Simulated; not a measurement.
# Br, PBE: a self-consistent calculation at fixed positions

Program: an electronic-structure code (development build), plane waves with its own PAW datasets. The system is an isolated atom, molecule or cluster in a periodic box.

## Input

Lengths are in Å, energies in eV and positions fractional. Keys for the starting density, mixing and convergence are left out.

```yaml
crystal:
  lattice:
    - [8.290153, 0.0, 0.0]
    - [0.0, 10.265977, 0.0]
    - [0.0, 0.0, 10.756525]
  atoms:
    - { symbol: Br, position: [0.784409, 0.533121, 0.725174] }
kpoints:
  mp_grid: { grid: [1, 1, 1], shift: [0.0, 0.0, 0.0] }
magnetization:
  spin_polarized: false
scf:
  occupations: { method: fermi_dirac }
  lower_state_search: "off"
hamiltonian:
  pseudopotentials: { kind: paw }
  xc: pbe
basis:
  ecutwfc: 420
```

## Result

- Free energy: -2781.8239 eV per cell, -2781.8239 eV per atom (its zero depends on the PAW datasets)
- Energy extrapolated to zero smearing: -2781.6887 eV per cell
- Valence electrons: 7
- k-points at the start of the run: 1
- Spin: not polarised

Electrons near each atom are the smooth valence density's integral over a sphere (radii in Å: Br 1.40). The spheres may overlap, only waves up to 11 Å⁻¹ are summed, and the values aren't ionic charges.

| Atom | Electrons |
|---|---|
| Br 1 | 5.71 |

Long-wave Fourier components of the smooth valence density, as its integral over the cell times exp(-iG·r), in electrons:

| h k l | d, Å | Re | Im |
|---|---|---|---|
| 0 0 1 | 10.757 | -1.01 | 6.42 |
| 0 1 0 | 10.266 | -6.32 | 1.33 |
| 1 0 0 | 8.290 | 1.33 | 6.04 |
| 0 1 1 | 7.426 | -0.31 | -5.99 |
| 0 1 -1 | 7.426 | 2.14 | 5.61 |
| 1 0 1 | 6.566 | -5.74 | 0.35 |
| 1 0 -1 | 6.566 | 5.36 | -2.09 |
| 1 1 0 | 6.450 | -2.35 | -5.20 |
| 1 -1 0 | 6.450 | -0.05 | -5.71 |
| 1 1 1 | 5.532 | 5.12 | -1.41 |
| 1 1 -1 | 5.532 | -4.44 | 2.91 |
| 1 -1 1 | 5.532 | 5.25 | 0.78 |
| 1 -1 -1 | 5.532 | -5.24 | 0.87 |
| 0 0 2 | 5.378 | -4.97 | -1.60 |

This state isn't known to be the ground state.
